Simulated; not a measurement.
# Y2Pd4Si3, a composed functional: a self-consistent calculation at fixed positions

Program: an electronic-structure code (development build), plane waves with its own PAW datasets. The cell is a crystal's, with a point defect. It was generated, and needn't be a real material.

## Input

Lengths are in Å, energies in eV and positions fractional. Keys for the starting density, mixing and convergence are left out.

```yaml
crystal:
  lattice:
    - [-2.008457, 6.145013, 4.923558]
    - [4.090186, 0.023881, 0.000683]
    - [2.056219, 2.046269, -4.90094]
  atoms:
    - { symbol: "Y", position: [0.981829, 0.01088, 0.007594] }
    - { symbol: "Y", position: [0.501691, 0.983136, 0.504909] }
    - { symbol: Pd, position: [0.353782, 0.247235, 0.869833] }
    - { symbol: Pd, position: [0.897305, 0.233964, 0.390868] }
    - { symbol: Pd, position: [0.094854, 0.727511, 0.646021] }
    - { symbol: Pd, position: [0.648534, 0.808295, 0.131002] }
    - { symbol: Si, position: [0.180561, 0.35723, 0.441901] }
    - { symbol: Si, position: [0.309558, 0.622379, 0.0406] }
    - { symbol: Si, position: [0.818363, 0.599732, 0.576092] }
kpoints:
  mp_grid: { grid: [3, 5, 4], shift: [0.0, 0.5, 0.0] }
magnetization:
  spin_polarized: false
scf:
  occupations: { method: fermi_dirac }
  lower_state_search: "off"
hamiltonian:
  pseudopotentials: { kind: paw }
  xc: { exchange: r2scan, correlation: pbe }
basis:
  ecutwfc: 500
```

## Result

- Free energy: -37582.4254 eV per cell, -4175.8250 eV per atom (its zero depends on the PAW datasets)
- Energy extrapolated to zero smearing: -37582.3571 eV per cell
- Valence electrons: 106
- k-points at the start of the run: 31
- Spin: not polarised

Electrons near each atom are the smooth valence density's integral over a sphere (radii in Å: Y 1.40, Pd 1.40, Si 1.40). The spheres may overlap, only waves up to 11 Å⁻¹ are summed, and the values aren't ionic charges.

| Atom | Electrons |
|---|---|
| Y 1 | 8.83 |
| Y 2 | 8.71 |
| Pd 3 | 17.69 |
| Pd 4 | 17.77 |
| Pd 5 | 17.93 |
| Pd 6 | 17.37 |
| Si 7 | 3.99 |
| Si 8 | 3.88 |
| Si 9 | 4.05 |

Long-wave Fourier components of the smooth valence density, as its integral over the cell times exp(-iG·r), in electrons:

| h k l | d, Å | Re | Im |
|---|---|---|---|
| 1 0 0 | 7.574 | 8.60 | -1.02 |
| 0 0 1 | 5.098 | -2.42 | 1.84 |
| 1 0 -1 | 4.907 | -44.3 | -5.13 |
| 2 0 0 | 3.787 | 10.5 | 3.05 |
| 0 1 0 | 3.776 | 13.6 | 0.05 |
| 1 -1 -1 | 3.775 | 2.58 | 2.04 |
| 1 0 1 | 3.772 | 9.96 | -0.75 |
| 0 1 1 | 3.612 | 3.88 | -3.83 |
| 1 -1 0 | 3.580 | 2.13 | 7.64 |
| 2 0 -1 | 3.548 | -8.60 | -1.57 |
| 1 1 0 | 3.209 | -9.14 | 5.87 |
| 2 -1 -1 | 3.185 | -8.61 | 0.45 |
| 1 1 1 | 2.911 | -30.4 | 3.94 |
| 2 -1 0 | 2.877 | -31.2 | -1.42 |

This state isn't known to be the ground state.
